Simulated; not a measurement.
# Mg2Te2Zn, PBE: a self-consistent calculation at fixed positions

Program: an electronic-structure code (development build), plane waves with its own PAW datasets. The cell is a crystal's, with a point defect. It was generated, and needn't be a real material.

## Input

Lengths are in Å, energies in eV and positions fractional. Keys for the starting density, mixing and convergence are left out.

```yaml
crystal:
  lattice:
    - [4.76914, -0.013667, 0.028244]
    - [-2.396405, 4.111712, 0.005599]
    - [0.046006, 0.037091, 7.745597]
  atoms:
    - { symbol: Mg, position: [0.367527, 0.643026, 0.000923] }
    - { symbol: Mg, position: [0.673422, 0.358184, 0.469171] }
    - { symbol: Te, position: [0.210093, 0.587196, 0.338525] }
    - { symbol: Te, position: [0.608511, 0.307889, 0.840069] }
    - { symbol: Zn, position: [0.904132, 0.866318, 0.218333] }
kpoints:
  mp_grid: { grid: [5, 5, 3], shift: [0.5, 0.5, 0.0] }
magnetization:
  spin_polarized: false
scf:
  occupations: { method: fermi_dirac }
  lower_state_search: "off"
hamiltonian:
  pseudopotentials: { kind: paw }
  xc: pbe
basis:
  ecutwfc: 420
```

## Result

- Free energy: -21127.3759 eV per cell, -4225.4752 eV per atom (its zero depends on the PAW datasets)
- Energy extrapolated to zero smearing: -21127.3714 eV per cell
- Valence electrons: 64
- k-points at the start of the run: 38
- Spin: not polarised

Electrons near each atom are the smooth valence density's integral over a sphere (radii in Å: Mg 1.40, Te 1.40, Zn 1.40). The spheres may overlap, only waves up to 11 Å⁻¹ are summed, and the values aren't ionic charges.

| Atom | Electrons |
|---|---|
| Mg 1 | 8.86 |
| Mg 2 | 8.99 |
| Te 3 | 14.32 |
| Te 4 | 14.15 |
| Zn 5 | 11.18 |

Long-wave Fourier components of the smooth valence density, as its integral over the cell times exp(-iG·r), in electrons:

| h k l | d, Å | Re | Im |
|---|---|---|---|
| 0 0 1 | 7.745 | 2.61 | -12.8 |
| 1 -1 0 | 4.134 | -7.09 | -4.74 |
| 1 0 0 | 4.113 | -7.23 | 2.77 |
| 0 1 0 | 4.105 | -17.7 | 2.40 |
| 0 0 2 | 3.873 | -3.73 | 19.7 |
| 1 0 1 | 3.656 | -14.5 | -18.1 |
| 1 -1 1 | 3.655 | 17.8 | -0.13 |
| 0 1 1 | 3.641 | 23.3 | 4.21 |
| 1 -1 -1 | 3.639 | -5.93 | 8.80 |
| 0 1 -1 | 3.612 | -15.0 | 5.09 |
| 1 0 -1 | 3.610 | 2.13 | 14.3 |
| 1 0 2 | 2.841 | -9.74 | -10.2 |
| 1 -1 2 | 2.834 | -3.04 | -8.83 |
| 0 1 2 | 2.830 | -0.76 | -17.2 |

This state isn't known to be the ground state.
